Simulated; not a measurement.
# Te4Rh5Y2, PBE: a self-consistent calculation at fixed positions

Program: an electronic-structure code (development build), plane waves with its own PAW datasets. The cell is disordered. It was generated, and needn't be a real material.

## Input

Lengths are in Å, energies in eV and positions fractional. Keys for the starting density, mixing and convergence are left out.

```yaml
crystal:
  lattice:
    - [6.27765, -0.265708, -0.492553]
    - [0.230134, 6.743819, 0.49593]
    - [-0.510502, -0.347881, 6.583266]
  atoms:
    - { symbol: Te, position: [0.787697, 0.528108, 0.86811] }
    - { symbol: Te, position: [0.994559, 0.919433, 0.337987] }
    - { symbol: Te, position: [0.821353, 0.175674, 0.599457] }
    - { symbol: Te, position: [0.53213, 0.769321, 0.37487] }
    - { symbol: Rh, position: [0.368514, 0.139691, 0.497018] }
    - { symbol: Rh, position: [0.024057, 0.501334, 0.345609] }
    - { symbol: Rh, position: [0.347323, 0.519443, 0.698046] }
    - { symbol: "Y", position: [0.141494, 0.21134, 0.009797] }
    - { symbol: "Y", position: [0.605777, 0.963085, 0.947857] }
    - { symbol: Rh, position: [0.5877, 0.392451, 0.207057] }
    - { symbol: Rh, position: [0.169835, 0.744624, 0.005534] }
kpoints:
  mp_grid: { grid: [3, 3, 3], shift: [0.0, 0.5, 0.0] }
magnetization:
  spin_polarized: false
scf:
  occupations: { method: fermi_dirac }
  lower_state_search: "off"
hamiltonian:
  pseudopotentials: { kind: paw }
  xc: pbe
basis:
  ecutwfc: 420
```

## Result

- Free energy: -67630.8156 eV per cell, -6148.2560 eV per atom (its zero depends on the PAW datasets)
- Energy extrapolated to zero smearing: -67630.5976 eV per cell
- Valence electrons: 171
- k-points at the start of the run: 14
- Spin: not polarised

Electrons near each atom are the smooth valence density's integral over a sphere (radii in Å: Te 1.40, Rh 1.40, Y 1.40). The spheres may overlap, only waves up to 11 Å⁻¹ are summed, and the values aren't ionic charges.

| Atom | Electrons |
|---|---|
| Te 1 | 14.07 |
| Te 2 | 14.11 |
| Te 3 | 14.10 |
| Te 4 | 13.98 |
| Rh 5 | 15.96 |
| Rh 6 | 15.88 |
| Rh 7 | 15.87 |
| Y 8 | 8.77 |
| Y 9 | 8.73 |
| Rh 10 | 15.92 |
| Rh 11 | 15.95 |

Long-wave Fourier components of the smooth valence density, as its integral over the cell times exp(-iG·r), in electrons:

| h k l | d, Å | Re | Im |
|---|---|---|---|
| 0 1 0 | 6.764 | -15.9 | -0.14 |
| 0 0 1 | 6.534 | -11.1 | -14.7 |
| 1 0 0 | 6.228 | -1.50 | -3.60 |
| 1 0 -1 | 4.896 | 6.48 | 6.93 |
| 0 1 1 | 4.738 | -2.64 | 9.42 |
| 0 1 -1 | 4.662 | -18.8 | 19.6 |
| 1 -1 0 | 4.608 | -7.14 | -5.62 |
| 1 1 0 | 4.556 | 10.1 | 2.66 |
| 1 0 1 | 4.200 | 6.69 | -5.58 |
| 1 -1 -1 | 4.006 | 10.8 | -10.3 |
| 1 1 -1 | 3.928 | 8.95 | -5.35 |
| 1 1 1 | 3.573 | 5.22 | -0.99 |
| 1 -1 1 | 3.564 | -20.3 | -15.6 |
| 0 2 0 | 3.382 | 10.9 | -4.54 |

This state isn't known to be the ground state.
